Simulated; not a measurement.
# Ge2Cd2As4, r2SCAN: a self-consistent calculation at fixed positions

Program: an electronic-structure code (development build), plane waves with its own PAW datasets. The cell is a known structure type with other elements put in, at an estimated volume. It was generated, and needn't be a real material.

## Input

Lengths are in Å, energies in eV and positions fractional. Keys for the starting density, mixing and convergence are left out.

```yaml
crystal:
  lattice:
    - [0.0, 5.900077, 0.0]
    - [5.900077, 0.0, 0.0]
    - [2.950039, 2.950039, -5.813629]
  atoms:
    - { symbol: Ge, position: [0.5, 0.5, 0.0] }
    - { symbol: Ge, position: [0.25, 0.75, 0.5] }
    - { symbol: Cd, position: [0.0, 0.0, 0.0] }
    - { symbol: Cd, position: [0.75, 0.25, 0.5] }
    - { symbol: As, position: [0.375, 0.389, 0.75] }
    - { symbol: As, position: [0.611, 0.125, 0.25] }
    - { symbol: As, position: [0.875, 0.861, 0.75] }
    - { symbol: As, position: [0.139, 0.625, 0.25] }
kpoints:
  mp_grid: { grid: [4, 4, 3], shift: [0.0, 0.0, 0.5] }
magnetization:
  spin_polarized: false
scf:
  occupations: { method: gaussian, width: 0.0236 }
  lower_state_search: "off"
hamiltonian:
  pseudopotentials: { kind: paw }
  xc: r2scan
basis:
  ecutwfc: 500
```

## Result

- Free energy: -44601.5612 eV per cell, -5575.1952 eV per atom (its zero depends on the PAW datasets)
- Energy extrapolated to zero smearing: -44601.5612 eV per cell
- Valence electrons: 128
- k-points at the start of the run: 17
- Spin: not polarised

Electrons near each atom are the smooth valence density's integral over a sphere (radii in Å: Ge 1.40, Cd 1.40, As 1.40). The spheres may overlap, only waves up to 11 Å⁻¹ are summed, and the values aren't ionic charges.

| Atom | Electrons |
|---|---|
| Ge 1 | 12.93 |
| Ge 2 | 12.93 |
| Cd 3 | 18.89 |
| Cd 4 | 18.89 |
| As 5 | 14.19 |
| As 6 | 14.19 |
| As 7 | 14.19 |
| As 8 | 14.19 |

Long-wave Fourier components of the smooth valence density, as its integral over the cell times exp(-iG·r), in electrons:

| h k l | d, Å | Re | Im |
|---|---|---|---|
| 0 1 0 | 5.261 | 3.62 | -3.62 |
| 0 1 1 | 5.261 | 3.62 | 3.62 |
| 1 0 0 | 5.261 | 3.62 | 3.62 |
| 1 0 1 | 5.261 | 3.62 | -3.62 |
| 1 1 0 | 3.389 | 49.5 | 43.3 |
| 1 1 2 | 3.389 | 49.5 | -43.3 |
| 1 -1 1 | 3.389 | 49.5 | 43.3 |
| 1 -1 -1 | 3.389 | 49.5 | -43.3 |
| 0 1 2 | 3.239 | 5.49 | -5.49 |
| 0 1 -1 | 3.239 | 5.49 | 5.49 |
| 1 0 2 | 3.239 | 5.49 | 5.49 |
| 1 0 -1 | 3.239 | 5.49 | -5.49 |
| 0 2 1 | 2.950 | 6.18 | 0.00 |
| 2 0 1 | 2.950 | 6.18 | 0.00 |

This state isn't known to be the ground state.
